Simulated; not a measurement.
# Br8Nb2, PBE: a self-consistent calculation at fixed positions

Program: an electronic-structure code (development build), plane waves with its own PAW datasets. The cell is a known structure type with other elements put in, then strained and with its atoms displaced. It was generated, and needn't be a real material.

## Input

Lengths are in Å, energies in eV and positions fractional. Keys for the starting density, mixing and convergence are left out.

```yaml
crystal:
  lattice:
    - [0.059661, 7.178859, -0.079746]
    - [4.269681, -3.606839, 4.693107]
    - [4.724381, 3.678016, -4.755066]
  atoms:
    - { symbol: Br, position: [0.71395, 0.197786, 0.819016] }
    - { symbol: Br, position: [0.339888, 0.795378, 0.130259] }
    - { symbol: Br, position: [0.264458, 0.743658, 0.684516] }
    - { symbol: Br, position: [0.219246, 0.281438, 0.326547] }
    - { symbol: Br, position: [0.718217, 0.220499, 0.277287] }
    - { symbol: Br, position: [0.826123, 0.762325, 0.705604] }
    - { symbol: Br, position: [0.232071, 0.239898, 0.79921] }
    - { symbol: Br, position: [0.759275, 0.783644, 0.215808] }
    - { symbol: Nb, position: [0.198001, 0.986814, 0.029628] }
    - { symbol: Nb, position: [0.783993, 0.017024, 0.988106] }
kpoints:
  mp_grid: { grid: [3, 3, 3], shift: [0.0, 0.0, 0.0] }
magnetization:
  spin_polarized: false
scf:
  occupations: { method: fermi_dirac, width: 0.0913 }
  lower_state_search: "off"
hamiltonian:
  pseudopotentials: { kind: paw }
  xc: pbe
basis:
  ecutwfc: 420
```

## Result

- Free energy: -31377.4608 eV per cell, -3137.7461 eV per atom (its zero depends on the PAW datasets)
- Energy extrapolated to zero smearing: -31377.4437 eV per cell
- Valence electrons: 82
- k-points at the start of the run: 14
- Spin: not polarised

Electrons near each atom are the smooth valence density's integral over a sphere (radii in Å: Br 1.40, Nb 1.40). The spheres may overlap, only waves up to 11 Å⁻¹ are summed, and the values aren't ionic charges.

| Atom | Electrons |
|---|---|
| Br 1 | 6.16 |
| Br 2 | 6.21 |
| Br 3 | 6.02 |
| Br 4 | 6.01 |
| Br 5 | 6.23 |
| Br 6 | 6.13 |
| Br 7 | 6.09 |
| Br 8 | 6.15 |
| Nb 9 | 11.07 |
| Nb 10 | 11.61 |

Long-wave Fourier components of the smooth valence density, as its integral over the cell times exp(-iG·r), in electrons:

| h k l | d, Å | Re | Im |
|---|---|---|---|
| 0 0 1 | 6.646 | 23.6 | -0.16 |
| 0 1 0 | 6.330 | 26.8 | -0.10 |
| 1 -1 1 | 5.758 | 1.58 | 0.48 |
| 1 0 1 | 5.649 | 2.95 | 4.47 |
| 1 0 0 | 5.637 | 4.36 | 0.46 |
| 1 -1 0 | 5.566 | 2.98 | 4.01 |
| 0 1 -1 | 4.682 | 22.0 | 1.40 |
| 0 1 1 | 4.491 | 19.0 | -0.91 |
| 1 -1 2 | 3.693 | -4.78 | 3.26 |
| 1 0 2 | 3.616 | -2.01 | -2.83 |
| 1 0 -1 | 3.606 | 1.95 | -0.78 |
| 2 -1 1 | 3.588 | -14.6 | -1.10 |
| 1 -2 1 | 3.560 | -1.98 | -0.42 |
| 1 -1 -1 | 3.543 | -0.66 | 1.54 |

This state isn't known to be the ground state.
